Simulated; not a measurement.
# LaSi2Fe2, a composed functional: a self-consistent calculation at fixed positions

Program: an electronic-structure code (development build), plane waves with its own PAW datasets. The cell is a known structure type with other elements put in, at an estimated volume. It was generated, and needn't be a real material.

## Input

Lengths are in Å, energies in eV and positions fractional. Keys for the starting density, mixing and convergence are left out.

```yaml
crystal:
  lattice:
    - [0.0, 4.017946, 0.0]
    - [4.017946, 0.0, 0.0]
    - [2.008973, 2.008973, -5.039932]
  atoms:
    - { symbol: La, position: [0.0, 0.0, 0.0] }
    - { symbol: Si, position: [0.38, 0.38, 0.24] }
    - { symbol: Si, position: [0.62, 0.62, 0.76] }
    - { symbol: Fe, position: [0.75, 0.25, 0.5] }
    - { symbol: Fe, position: [0.25, 0.75, 0.5] }
kpoints:
  mp_grid: { grid: [5, 5, 4], shift: [0.0, 0.0, 0.0] }
magnetization:
  spin_polarized: false
scf:
  occupations: { method: fermi_dirac, width: 0.024 }
  lower_state_search: "off"
hamiltonian:
  pseudopotentials: { kind: paw }
  xc: { exchange: r2scan, correlation: pbe }
basis:
  ecutwfc: 500
```

## Result

- Free energy: -16514.0591 eV per cell, -3302.8118 eV per atom (its zero depends on the PAW datasets)
- Energy extrapolated to zero smearing: -16514.0554 eV per cell
- Valence electrons: 51
- k-points at the start of the run: 33
- Spin: not polarised

Electrons near each atom are the smooth valence density's integral over a sphere (radii in Å: La 1.40, Si 1.40, Fe 1.40). The spheres may overlap, only waves up to 11 Å⁻¹ are summed, and the values aren't ionic charges.

| Atom | Electrons |
|---|---|
| La 1 | 8.30 |
| Si 2 | 3.78 |
| Si 3 | 3.78 |
| Fe 4 | 15.87 |
| Fe 5 | 15.87 |

Long-wave Fourier components of the smooth valence density, as its integral over the cell times exp(-iG·r), in electrons:

| h k l | d, Å | Re | Im |
|---|---|---|---|
| 0 0 1 | 5.040 | -20.5 | 0.00 |
| 0 1 0 | 3.732 | 2.91 | 0.00 |
| 0 1 1 | 3.732 | 2.91 | 0.00 |
| 1 0 0 | 3.732 | 2.91 | 0.00 |
| 1 0 1 | 3.732 | 2.91 | 0.00 |
| 1 1 1 | 2.841 | -16.8 | 0.00 |
| 1 -1 0 | 2.841 | -16.8 | 0.00 |
| 0 1 2 | 2.578 | 3.77 | 0.00 |
| 0 1 -1 | 2.578 | 3.77 | 0.00 |
| 1 0 2 | 2.578 | 3.77 | 0.00 |
| 1 0 -1 | 2.578 | 3.77 | 0.00 |
| 0 0 2 | 2.520 | 21.9 | 0.00 |
| 1 1 0 | 2.475 | 22.9 | 0.00 |
| 1 1 2 | 2.475 | 22.9 | 0.00 |

This state isn't known to be the ground state.
